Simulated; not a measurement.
# Al2K2O4, r2SCAN: a self-consistent calculation at fixed positions

Program: an electronic-structure code (development build), plane waves with its own PAW datasets. The cell matches entry 2105208 of the Crystallography Open Database, at 0.970 times its volume per atom.

## Input

Lengths are in Å, energies in eV and positions fractional. Keys for the starting density, mixing and convergence are left out.

```yaml
crystal:
  lattice:
    - [0.0, 3.87739444, 3.87739444]
    - [3.87739444, 0.0, 3.87739444]
    - [3.87739444, 3.87739444, 0.0]
  atoms:
    - { symbol: Al, position: [0.125, 0.125, 0.125] }
    - { symbol: Al, position: [0.875, 0.875, 0.875] }
    - { symbol: K, position: [0.375, 0.375, 0.375] }
    - { symbol: K, position: [0.625, 0.625, 0.625] }
    - { symbol: O, position: [0.0, 0.0, 0.0] }
    - { symbol: O, position: [0.5, 0.0, 0.0] }
    - { symbol: O, position: [0.0, 0.0, 0.5] }
    - { symbol: O, position: [0.0, 0.5, 0.0] }
kpoints:
  mp_grid: { grid: [4, 4, 4], shift: [0.0, 0.0, 0.0] }
magnetization:
  spin_polarized: false
scf:
  occupations: { method: fermi_dirac }
  lower_state_search: "off"
hamiltonian:
  pseudopotentials: { kind: paw }
  xc: r2scan
basis:
  ecutwfc: 500
```

## Result

- Free energy: -6451.2584 eV per cell, -806.4073 eV per atom (its zero depends on the PAW datasets)
- Energy extrapolated to zero smearing: -6451.2584 eV per cell
- Valence electrons: 48
- k-points at the start of the run: 8
- Spin: not polarised

Electrons near each atom are the smooth valence density's integral over a sphere (radii in Å: Al 1.40, K 1.40, O 0.95). The spheres may overlap, only waves up to 11 Å⁻¹ are summed, and the values aren't ionic charges.

| Atom | Electrons |
|---|---|
| Al 1 | 5.64 |
| Al 2 | 5.64 |
| K 3 | 7.81 |
| K 4 | 7.81 |
| O 5 | 5.92 |
| O 6 | 5.92 |
| O 7 | 5.92 |
| O 8 | 5.92 |

Long-wave Fourier components of the smooth valence density, as its integral over the cell times exp(-iG·r), in electrons:

| h k l | d, Å | Re | Im |
|---|---|---|---|
| 0 0 1 | 4.477 | 3.58 | 0.00 |
| 0 1 0 | 4.477 | 3.58 | 0.00 |
| 1 0 0 | 4.477 | 3.58 | 0.00 |
| 1 1 1 | 4.477 | -3.58 | 0.00 |
| 0 1 -1 | 2.742 | 9.73 | 0.00 |
| 1 0 -1 | 2.742 | 9.73 | 0.00 |
| 1 1 2 | 2.742 | -9.73 | 0.00 |
| 1 2 1 | 2.742 | -9.73 | 0.00 |
| 1 -1 0 | 2.742 | 9.73 | 0.00 |
| 2 1 1 | 2.742 | -9.73 | 0.00 |
| 0 1 2 | 2.338 | 12.8 | 0.00 |
| 0 2 1 | 2.338 | 12.8 | 0.00 |
| 1 0 2 | 2.338 | 12.8 | 0.00 |
| 1 1 -1 | 2.338 | -12.8 | 0.00 |

This state isn't known to be the ground state.
